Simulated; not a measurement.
# Co2Se2, HSE06 with spin-orbit coupling: a self-consistent calculation at fixed positions

Program: an electronic-structure code (development build), plane waves with its own PAW datasets. The cell is a known structure type with other elements put in, at an estimated volume. It was generated, and needn't be a real material.

## Input

Lengths are in Å, energies in eV and positions fractional. Keys for the starting density, mixing and convergence are left out.

```yaml
crystal:
  lattice:
    - [1.808254, 3.131986, 0.0]
    - [-1.808254, 3.131986, 0.0]
    - [0.0, 0.0, 5.620175]
  atoms:
    - { symbol: Co, position: [0.0, 0.0, 0.0], spin: 3, spin_axis: [0.0, 0.0, 1.0] }
    - { symbol: Co, position: [0.0, 0.0, 0.5], spin: 3, spin_axis: [0.0, 0.0, 1.0] }
    - { symbol: Se, position: [0.33333, 0.33334, 0.25] }
    - { symbol: Se, position: [0.66666, 0.66667, 0.75] }
kpoints:
  mp_grid: { grid: [6, 6, 3], shift: [0, 0, 0] }
magnetization:
  noncollinear: true
  spin_orbit: true
scf:
  occupations: { method: fermi_dirac, width: 0.0121 }
hamiltonian:
  pseudopotentials: { kind: paw_fr }
  xc: hse06
basis:
  ecutwfc: 420
```

## Result

- Free energy: -21189.5851 eV per cell, -5297.3963 eV per atom (its zero depends on the PAW datasets)
- Energy extrapolated to zero smearing: -21189.5851 eV per cell
- Valence electrons: 66
- k-points at the start of the run: 14
- Spin: spinor wavefunctions
- Total spin moment of the cell: about (0.0, 0.0, 0.0) μB

Electrons near each atom are the smooth valence density's integral over a sphere (radii in Å: Co 1.39, Se 1.40). The spheres may overlap, only waves up to 11 Å⁻¹ are summed, and the values aren't ionic charges. The spin moments are the program's own, under a smooth weight round each atom that overlaps its neighbours', so an atom can show some of a neighbour's spin and they needn't add up to the total.

| Atom | Electrons | Spin moment (x, y, z), μB |
|---|---|---|
| Co 1 | 16.43 | 0.00, 0.00, -2.30 |
| Co 2 | 16.43 | 0.00, 0.00, 2.30 |
| Se 3 | 15.33 | 0.00, 0.00, 0.00 |
| Se 4 | 15.33 | 0.00, 0.00, 0.00 |

Long-wave Fourier components of the smooth valence density, as its integral over the cell times exp(-iG·r), in electrons:

| h k l | d, Å | Re | Im |
|---|---|---|---|
| 0 1 0 | 3.132 | 14.3 | 0.00 |
| 1 1 0 | 3.132 | 14.3 | 0.00 |
| 1 0 0 | 3.132 | 14.3 | 0.00 |
| 0 0 2 | 2.810 | 3.34 | 0.00 |
| 1 1 1 | 2.736 | 17.7 | 0.00 |
| 1 1 -1 | 2.736 | -17.7 | 0.00 |
| 0 1 1 | 2.736 | -17.7 | 0.00 |
| 0 1 -1 | 2.736 | 17.7 | 0.00 |
| 1 0 1 | 2.736 | -17.7 | 0.00 |
| 1 0 -1 | 2.736 | 17.7 | 0.00 |
| 1 1 2 | 2.092 | 28.0 | 0.00 |
| 1 1 -2 | 2.092 | 28.0 | 0.00 |
| 0 1 2 | 2.092 | 28.0 | 0.00 |
| 0 1 -2 | 2.092 | 28.0 | 0.00 |

This state isn't known to be the ground state.
